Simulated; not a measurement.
# Mn2Hg2, a composed functional +U: a self-consistent calculation at fixed positions

Program: an electronic-structure code (development build), plane waves with its own PAW datasets. The cell is a crystal's, with a point defect. It was generated, and needn't be a real material.

## Input

Lengths are in Å, energies in eV and positions fractional. Keys for the starting density, mixing and convergence are left out.

```yaml
crystal:
  lattice:
    - [3.330978, 0.027718, -3.360784]
    - [0.029135, 3.326823, 0.001406]
    - [3.35766, 0.030551, 3.387264]
  atoms:
    - { symbol: Mn, position: [0.003495, 0.999631, 0.995605] }
    - { symbol: Hg, position: [0.485953, 0.005518, 0.50462] }
    - { symbol: Hg, position: [0.998303, 0.504162, 0.494083] }
    - { symbol: Mn, position: [0.506608, 0.519858, 0.011168] }
kpoints:
  mp_grid: { grid: [4, 5, 4], shift: [0.5, 0.0, 0.5] }
magnetization:
  spin_polarized: false
scf:
  occupations: { method: cold, width: 0.0352 }
  lower_state_search: "off"
hamiltonian:
  pseudopotentials: { kind: paw }
  xc: { exchange: { slater: 0.13, rpw86: 0.87 }, correlation: pbe }
  hubbard:
    projectors: all-electron-ortho-atomic
    sites: [{ species: Mn, l: d, u_eff: 4.25 }]
basis:
  ecutwfc: 420
```

## Result

- Free energy: -35474.7444 eV per cell, -8868.6861 eV per atom (its zero depends on the PAW datasets)
- Energy extrapolated to zero smearing: -35474.7443 eV per cell
- Valence electrons: 70
- k-points at the start of the run: 40
- Spin: not polarised

Electrons near each atom are the smooth valence density's integral over a sphere (radii in Å: Mn 1.40, Hg 1.40). The spheres may overlap, only waves up to 11 Å⁻¹ are summed, and the values aren't ionic charges.

| Atom | Electrons |
|---|---|
| Mn 1 | 14.06 |
| Hg 2 | 18.67 |
| Hg 3 | 18.67 |
| Mn 4 | 14.06 |

Eigenvalues of the Hubbard occupation matrices (for one spin):

- Mn 1 3d: 0.05 0.05 0.93 0.94 0.95
- Mn 4 3d: 0.05 0.05 0.93 0.94 0.95

Long-wave Fourier components of the smooth valence density, as its integral over the cell times exp(-iG·r), in electrons:

| h k l | d, Å | Re | Im |
|---|---|---|---|
| 0 0 1 | 4.769 | -7.21 | -0.68 |
| 1 0 0 | 4.731 | 0.07 | -1.01 |
| 1 0 -1 | 3.374 | -0.10 | 1.09 |
| 1 0 1 | 3.344 | 0.06 | 1.44 |
| 0 1 0 | 3.326 | 0.08 | 1.28 |
| 0 1 1 | 2.745 | 0.20 | 3.06 |
| 1 1 0 | 2.736 | -3.51 | -2.26 |
| 0 1 -1 | 2.712 | -0.01 | -0.37 |
| 1 -1 0 | 2.706 | -3.24 | -1.24 |
| 0 0 2 | 2.385 | 37.3 | -0.59 |
| 1 1 1 | 2.379 | 37.1 | -1.54 |
| 1 -1 -1 | 2.370 | 36.9 | 2.37 |
| 1 1 -1 | 2.368 | 37.1 | -0.97 |
| 2 0 0 | 2.366 | 37.0 | 0.81 |

A later search on this cell and these settings reached a state 15 meV per atom lower, so the state above isn't the ground state.
